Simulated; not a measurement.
# Ca2B4Rh4, PBE: a self-consistent calculation at fixed positions

Program: an electronic-structure code (development build), plane waves with its own PAW datasets. The cell is disordered. It was generated, and needn't be a real material.

## Input

Lengths are in Å, energies in eV and positions fractional. Keys for the starting density, mixing and convergence are left out.

```yaml
crystal:
  lattice:
    - [5.003695, -0.768264, -0.483744]
    - [0.536796, 6.334288, -0.033441]
    - [-0.971467, -0.207019, 5.153122]
  atoms:
    - { symbol: Ca, position: [0.619087, 0.271299, 0.091954] }
    - { symbol: Ca, position: [0.847428, 0.690511, 0.428645] }
    - { symbol: B, position: [0.47879, 0.900699, 0.178614] }
    - { symbol: B, position: [0.80649, 0.526123, 0.833064] }
    - { symbol: B, position: [0.305218, 0.537923, 0.588338] }
    - { symbol: B, position: [0.533776, 0.70297, 0.905922] }
    - { symbol: Rh, position: [0.074293, 0.025858, 0.191734] }
    - { symbol: Rh, position: [0.500948, 0.219483, 0.557072] }
    - { symbol: Rh, position: [0.057052, 0.257825, 0.730073] }
    - { symbol: Rh, position: [0.232595, 0.573079, 0.136792] }
kpoints:
  mp_grid: { grid: [4, 3, 4], shift: [0.0, 0.5, 0.5] }
magnetization:
  spin_polarized: true
scf:
  occupations: { method: cold, width: 0.0142 }
hamiltonian:
  pseudopotentials: { kind: paw }
  xc: pbe
basis:
  ecutwfc: 420
```

## Result

- Free energy: -29864.2486 eV per cell, -2986.4249 eV per atom (its zero depends on the PAW datasets)
- Energy extrapolated to zero smearing: -29864.2487 eV per cell
- Valence electrons: 100
- k-points at the start of the run: 24
- Spin: collinear
- Total spin moment of the cell: about 0.1 μB

Electrons near each atom are the smooth valence density's integral over a sphere (radii in Å: Ca 1.40, B 1.15, Rh 1.40). The spheres may overlap, only waves up to 11 Å⁻¹ are summed, and the values aren't ionic charges. The spin moments are the program's own, from other spheres that don't overlap.

| Atom | Electrons | Spin moment, μB |
|---|---|---|
| Ca 1 | 8.79 | 0.00 |
| Ca 2 | 8.65 | 0.00 |
| B 3 | 2.55 | 0.00 |
| B 4 | 2.61 | 0.00 |
| B 5 | 2.52 | 0.00 |
| B 6 | 2.62 | 0.00 |
| Rh 7 | 16.04 | 0.02 |
| Rh 8 | 16.20 | 0.01 |
| Rh 9 | 16.11 | 0.02 |
| Rh 10 | 16.23 | 0.01 |

Long-wave Fourier components of the smooth valence density, as its integral over the cell times exp(-iG·r), in electrons:

| h k l | d, Å | Re | Im |
|---|---|---|---|
| 0 1 0 | 6.322 | -4.27 | -21.5 |
| 0 0 1 | 5.037 | 0.88 | -10.3 |
| 1 0 0 | 4.879 | 7.62 | -13.6 |
| 1 0 -1 | 4.114 | 13.3 | -6.06 |
| 0 1 -1 | 4.106 | -21.4 | 12.6 |
| 1 -1 0 | 4.035 | 5.66 | -2.23 |
| 0 1 1 | 3.792 | 14.9 | 1.16 |
| 1 1 0 | 3.710 | 4.74 | 7.88 |
| 1 -1 -1 | 3.459 | 2.80 | 15.5 |
| 1 1 -1 | 3.438 | 4.74 | 10.1 |
| 0 2 0 | 3.161 | -12.3 | -18.4 |
| 1 0 1 | 3.104 | -0.08 | -9.67 |
| 1 -1 1 | 2.910 | -10.7 | 11.6 |
| 0 2 -1 | 2.781 | 23.1 | 23.0 |

This state isn't known to be the ground state.
